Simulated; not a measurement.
# Se2CrCu, r2SCAN: a self-consistent calculation at fixed positions

Program: an electronic-structure code (development build), plane waves with its own PAW datasets. The cell is strained, with displaced atoms. It was generated, and needn't be a real material.

## Input

Lengths are in Å, energies in eV and positions fractional. Keys for the starting density, mixing and convergence are left out.

```yaml
crystal:
  lattice:
    - [3.819433, 0.009419, -0.013212]
    - [-1.901559, 3.298204, -0.007895]
    - [-1.930203, 1.066851, 6.571526]
  atoms:
    - { symbol: Se, position: [0.28308, 0.740924, 0.792764] }
    - { symbol: Cr, position: [0.988295, 0.999344, 0.993059] }
    - { symbol: Cu, position: [0.141568, 0.878178, 0.408148] }
    - { symbol: Se, position: [0.754289, 0.308242, 0.220327] }
kpoints:
  mp_grid: { grid: [6, 6, 3], shift: [0.5, 0.0, 0.5] }
magnetization:
  spin_polarized: false
scf:
  occupations: { method: gaussian, width: 0.0293 }
  lower_state_search: "off"
hamiltonian:
  pseudopotentials: { kind: paw }
  xc: r2scan
basis:
  ecutwfc: 500
```

## Result

- Free energy: -20969.9645 eV per cell, -5242.4911 eV per atom (its zero depends on the PAW datasets)
- Energy extrapolated to zero smearing: -20969.9629 eV per cell
- Valence electrons: 65
- k-points at the start of the run: 54
- Spin: not polarised

Electrons near each atom are the smooth valence density's integral over a sphere (radii in Å: Se 1.40, Cr 1.40, Cu 1.40). The spheres may overlap, only waves up to 11 Å⁻¹ are summed, and the values aren't ionic charges.

| Atom | Electrons |
|---|---|
| Se 1 | 15.07 |
| Cr 2 | 13.16 |
| Cu 3 | 18.41 |
| Se 4 | 15.15 |

Long-wave Fourier components of the smooth valence density, as its integral over the cell times exp(-iG·r), in electrons:

| h k l | d, Å | Re | Im |
|---|---|---|---|
| 0 0 1 | 6.569 | 4.28 | -9.39 |
| 0 0 2 | 3.285 | -4.70 | 16.4 |
| 0 1 0 | 3.262 | 15.9 | 11.2 |
| 1 0 0 | 3.262 | 17.2 | -10.7 |
| 1 -1 -1 | 3.255 | 20.8 | 12.3 |
| 1 0 -1 | 3.151 | -14.1 | 16.8 |
| 1 -1 0 | 3.127 | -13.0 | -14.9 |
| 0 1 1 | 3.123 | -15.7 | -9.60 |
| 0 1 -1 | 2.755 | 13.4 | -5.01 |
| 1 -1 -2 | 2.744 | 15.6 | -2.27 |
| 1 0 1 | 2.736 | 14.5 | 2.22 |
| 1 0 -2 | 2.550 | -4.75 | -11.8 |
| 1 -1 1 | 2.528 | -7.91 | 12.7 |
| 0 1 2 | 2.521 | -0.92 | 14.4 |

This state isn't known to be the ground state.
